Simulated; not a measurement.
# Cl8Pa2, PBE: a self-consistent calculation at fixed positions

Program: an electronic-structure code (development build), plane waves with its own PAW datasets. The cell is strained, with displaced atoms. It was generated, and needn't be a real material.

## Input

Lengths are in Å, energies in eV and positions fractional. Keys for the starting density, mixing and convergence are left out.

```yaml
crystal:
  lattice:
    - [-4.208409, 4.147689, 3.68099]
    - [4.200945, -4.164393, 3.691337]
    - [4.261697, 4.217682, -3.699695]
  atoms:
    - { symbol: Cl, position: [0.372261, 0.808492, 0.554969] }
    - { symbol: Cl, position: [0.795624, 0.751722, 0.465009] }
    - { symbol: Cl, position: [0.738071, 0.80041, 0.928751] }
    - { symbol: Cl, position: [0.790536, 0.345968, 0.041375] }
    - { symbol: Cl, position: [0.637057, 0.225082, 0.455744] }
    - { symbol: Cl, position: [0.216616, 0.650841, 0.953273] }
    - { symbol: Cl, position: [0.241525, 0.202172, 0.061785] }
    - { symbol: Cl, position: [0.205707, 0.271905, 0.572207] }
    - { symbol: Pa, position: [0.135208, 0.867478, 0.247986] }
    - { symbol: Pa, position: [0.863784, 0.134452, 0.741409] }
kpoints:
  mp_grid: { grid: [3, 3, 3], shift: [0.5, 0.0, 0.5] }
magnetization:
  spin_polarized: false
scf:
  occupations: { method: fermi_dirac }
  lower_state_search: "off"
hamiltonian:
  pseudopotentials: { kind: paw }
  xc: pbe
basis:
  ecutwfc: 420
```

## Result

- Free energy: -35949.6952 eV per cell, -3594.9695 eV per atom (its zero depends on the PAW datasets)
- Energy extrapolated to zero smearing: -35949.4124 eV per cell
- Valence electrons: 82
- k-points at the start of the run: 14
- Spin: not polarised

Electrons near each atom are the smooth valence density's integral over a sphere (radii in Å: Cl 1.28, Pa 1.40). The spheres may overlap, only waves up to 11 Å⁻¹ are summed, and the values aren't ionic charges.

| Atom | Electrons |
|---|---|
| Cl 1 | 6.31 |
| Cl 2 | 6.26 |
| Cl 3 | 6.24 |
| Cl 4 | 6.28 |
| Cl 5 | 6.29 |
| Cl 6 | 6.28 |
| Cl 7 | 6.26 |
| Cl 8 | 6.22 |
| Pa 9 | 9.65 |
| Pa 10 | 9.72 |

Long-wave Fourier components of the smooth valence density, as its integral over the cell times exp(-iG·r), in electrons:

| h k l | d, Å | Re | Im |
|---|---|---|---|
| 0 0 1 | 5.987 | -0.52 | 2.22 |
| 1 -1 0 | 5.912 | -1.30 | 1.16 |
| 1 0 -1 | 5.564 | 15.7 | -0.97 |
| 0 1 0 | 5.553 | 11.4 | -0.47 |
| 0 1 -1 | 5.543 | -12.5 | 0.12 |
| 1 0 0 | 5.519 | 9.99 | 0.19 |
| 1 -1 -1 | 4.231 | 18.7 | 0.02 |
| 1 -1 1 | 4.182 | -19.7 | 1.06 |
| 1 1 -1 | 3.686 | 1.48 | 0.61 |
| 1 0 -2 | 3.379 | 1.23 | 2.17 |
| 0 1 1 | 3.369 | -0.22 | 0.09 |
| 0 1 -2 | 3.362 | 1.50 | 0.90 |
| 1 0 1 | 3.349 | -0.61 | -1.10 |
| 1 -2 0 | 3.347 | 0.75 | -0.20 |

This state isn't known to be the ground state.
